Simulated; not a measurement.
# Ce2Ir4, PBEsol: a self-consistent calculation at fixed positions

Program: an electronic-structure code (development build), plane waves with its own PAW datasets. The cell is a known structure type with other elements put in, at an estimated volume. It was generated, and needn't be a real material.

## Input

Lengths are in Å, energies in eV and positions fractional. Keys for the starting density, mixing and convergence are left out.

```yaml
crystal:
  lattice:
    - [0.0, 6.67898372, 0.0]
    - [3.85611696, 0.0, 0.0]
    - [0.0, 0.0, 4.45569758]
  atoms:
    - { symbol: Ce, position: [0.0, 0.0, 0.0], spin: 1, spin_axis: [-0.62979, -0.66834, -0.39584] }
    - { symbol: Ce, position: [0.5, 0.5, 0.0], spin: 1, spin_axis: [-0.0344, 0.96019, 0.27722] }
    - { symbol: Ir, position: [0.33335, 0.99995, 0.5], spin: 1, spin_axis: [-0.77331, -0.44512, 0.45151] }
    - { symbol: Ir, position: [0.83335, 0.49995, 0.5], spin: 1, spin_axis: [0.85298, 0.04619, -0.5199] }
    - { symbol: Ir, position: [0.16665, 0.49995, 0.5], spin: 1, spin_axis: [0.14497, -0.38805, -0.91016] }
    - { symbol: Ir, position: [0.66665, 0.99995, 0.5], spin: 1, spin_axis: [0.96001, -0.12302, 0.25149] }
kpoints:
  mp_grid: { grid: [3, 5, 4], shift: [0.5, 0.0, 0.0] }
magnetization:
  noncollinear: true
  spin_orbit: false
scf:
  occupations: { method: fermi_dirac }
hamiltonian:
  pseudopotentials: { kind: paw }
  xc: pbesol
basis:
  ecutwfc: 420
```

## Result

- Free energy: -60164.3624 eV per cell, -10027.3937 eV per atom (its zero depends on the PAW datasets)
- Energy extrapolated to zero smearing: -60164.1713 eV per cell
- Valence electrons: 92
- k-points at the start of the run: 45
- Spin: spinor wavefunctions, with every site's spin moment under 0.01 μB

Electrons near each atom are the smooth valence density's integral over a sphere (radii in Å: Ce 1.40, Ir 1.40). The spheres may overlap, only waves up to 11 Å⁻¹ are summed, and the values aren't ionic charges.

| Atom | Electrons |
|---|---|
| Ce 1 | 9.40 |
| Ce 2 | 9.40 |
| Ir 3 | 16.98 |
| Ir 4 | 16.98 |
| Ir 5 | 16.98 |
| Ir 6 | 16.98 |

Long-wave Fourier components of the smooth valence density, as the integral over the cell of the density times exp(-iG·r), in electrons:

| h k l | d, Å | Re | Im |
|---|---|---|---|
| 0 0 1 | 4.456 | -37.7 | 0.00 |
| 1 1 0 | 3.340 | -11.0 | -0.01 |
| 1 -1 0 | 3.340 | -11.0 | 0.01 |
| 2 0 0 | 3.340 | -11.0 | 0.00 |
| 1 1 1 | 2.672 | 24.7 | 0.01 |
| 1 1 -1 | 2.672 | 24.7 | 0.01 |
| 1 -1 1 | 2.672 | 24.7 | -0.01 |
| 1 -1 -1 | 2.672 | 24.7 | -0.01 |
| 2 0 1 | 2.672 | 24.7 | 0.00 |
| 2 0 -1 | 2.672 | 24.7 | 0.00 |
| 0 0 2 | 2.228 | 31.4 | 0.00 |
| 0 2 0 | 1.928 | 23.7 | 0.01 |
| 3 1 0 | 1.928 | 23.7 | 0.01 |
| 3 -1 0 | 1.928 | 23.7 | -0.01 |

This state isn't known to be the ground state. An open f shell has many self-consistent states, and a run often ends in a higher one.
